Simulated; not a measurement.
# Pd2YSi2, HSE06: a self-consistent calculation at fixed positions

Program: an electronic-structure code (development build), plane waves with its own PAW datasets. The cell is a known structure type with other elements put in, at an estimated volume. It was generated, and needn't be a real material.

## Input

Lengths are in Å, energies in eV and positions fractional. Keys for the starting density, mixing and convergence are left out.

```yaml
crystal:
  lattice:
    - [0.0, 3.953206, 0.0]
    - [3.953206, 0.0, 0.0]
    - [1.976603, 1.976603, -5.326126]
  atoms:
    - { symbol: Pd, position: [0.75, 0.25, 0.5], spin: 1.0 }
    - { symbol: Pd, position: [0.25, 0.75, 0.5], spin: 1.0 }
    - { symbol: "Y", position: [0.0, 0.0, 0.0], spin: 0.0 }
    - { symbol: Si, position: [0.375, 0.375, 0.25], spin: 0.0 }
    - { symbol: Si, position: [0.625, 0.625, 0.75], spin: 0.0 }
kpoints:
  mp_grid: { grid: [5, 5, 4], shift: [0, 0, 0] }
magnetization:
  spin_polarized: true
scf:
  occupations: { method: fermi_dirac, width: 0.0278 }
hamiltonian:
  pseudopotentials: { kind: paw }
  xc: hse06
basis:
  ecutwfc: 420
```

## Result

- Free energy: -19078.9025 eV per cell, -3815.7805 eV per atom (its zero depends on the PAW datasets)
- Energy extrapolated to zero smearing: -19078.8990 eV per cell
- Valence electrons: 55
- k-points at the start of the run: 33
- Spin: collinear
- Total spin moment of the cell: about 0.2 μB

Electrons near each atom are the smooth valence density's integral over a sphere (radii in Å: Pd 1.40, Y 1.40, Si 1.40). The spheres may overlap, only waves up to 11 Å⁻¹ are summed, and the values aren't ionic charges. The spin moments are the program's own, from other spheres that don't overlap.

| Atom | Electrons | Spin moment, μB |
|---|---|---|
| Pd 1 | 17.76 | 0.03 |
| Pd 2 | 17.76 | 0.03 |
| Y 3 | 8.82 | 0.02 |
| Si 4 | 3.77 | 0.01 |
| Si 5 | 3.77 | 0.01 |

Long-wave Fourier components of the smooth valence density, as its integral over the cell times exp(-iG·r), in electrons:

| h k l | d, Å | Re | Im |
|---|---|---|---|
| 0 0 1 | 5.326 | -22.7 | 0.00 |
| 0 1 0 | 3.706 | 4.00 | 0.00 |
| 0 1 1 | 3.706 | 4.00 | 0.00 |
| 1 0 0 | 3.706 | 4.00 | 0.00 |
| 1 0 1 | 3.706 | 4.00 | 0.00 |
| 1 1 1 | 2.795 | -15.6 | 0.00 |
| 1 -1 0 | 2.795 | -15.6 | 0.00 |
| 0 0 2 | 2.663 | 24.0 | 0.00 |
| 0 1 2 | 2.642 | 5.37 | 0.00 |
| 0 1 -1 | 2.642 | 5.38 | 0.00 |
| 1 0 2 | 2.642 | 5.37 | 0.00 |
| 1 0 -1 | 2.642 | 5.38 | 0.00 |
| 1 1 0 | 2.475 | 23.5 | 0.00 |
| 1 1 2 | 2.475 | 23.5 | 0.00 |

This state isn't known to be the ground state.
